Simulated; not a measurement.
# TaH2, a composed functional: a self-consistent calculation at fixed positions

Program: an electronic-structure code (development build), plane waves with its own PAW datasets. The cell is a known structure type with other elements put in, at an estimated volume. It was generated, and needn't be a real material.

## Input

Lengths are in Å, energies in eV and positions fractional. Keys for the starting density, mixing and convergence are left out.

```yaml
crystal:
  lattice:
    - [0.0, 2.307686, 2.307686]
    - [2.307686, 0.0, 2.307686]
    - [2.307686, 2.307686, 0.0]
  atoms:
    - { symbol: Ta, position: [0.0, 0.0, 0.0] }
    - { symbol: H, position: [0.25, 0.25, 0.25] }
    - { symbol: H, position: [0.75, 0.75, 0.75] }
kpoints:
  mp_grid: { grid: [7, 7, 7], shift: [0.0, 0.0, 0.0] }
magnetization:
  spin_polarized: false
scf:
  occupations: { method: cold, width: 0.0381 }
  lower_state_search: "off"
hamiltonian:
  pseudopotentials: { kind: paw }
  xc: { exchange: r2scan, correlation: pbesol }
basis:
  ecutwfc: 500
```

## Result

- Free energy: -9989.1708 eV per cell, -3329.7236 eV per atom (its zero depends on the PAW datasets)
- Energy extrapolated to zero smearing: -9989.1703 eV per cell
- Valence electrons: 15
- k-points at the start of the run: 20
- Spin: not polarised

Electrons near each atom are the smooth valence density's integral over a sphere (radii in Å: Ta 1.40, H 0.66). The spheres may overlap, only waves up to 11 Å⁻¹ are summed, and the values aren't ionic charges.

| Atom | Electrons |
|---|---|
| Ta 1 | 11.28 |
| H 2 | 0.77 |
| H 3 | 0.77 |

Long-wave Fourier components of the smooth valence density, as its integral over the cell times exp(-iG·r), in electrons:

| h k l | d, Å | Re | Im |
|---|---|---|---|
| 0 0 1 | 2.665 | 5.61 | 0.00 |
| 0 1 0 | 2.665 | 5.61 | 0.00 |
| 1 0 0 | 2.665 | 5.61 | 0.00 |
| 1 1 1 | 2.665 | 5.61 | 0.00 |
| 0 1 1 | 2.308 | 3.45 | 0.00 |
| 1 0 1 | 2.308 | 3.45 | 0.00 |
| 1 1 0 | 2.308 | 3.45 | 0.00 |
| 1 2 1 | 1.632 | 2.77 | 0.00 |
| 2 1 1 | 1.632 | 2.77 | 0.00 |
| 0 1 -1 | 1.632 | 2.77 | 0.00 |
| 1 0 -1 | 1.632 | 2.77 | 0.00 |
| 1 1 2 | 1.632 | 2.77 | 0.00 |
| 1 -1 0 | 1.632 | 2.77 | 0.00 |
| 0 1 2 | 1.392 | 1.14 | 0.00 |

This state isn't known to be the ground state.
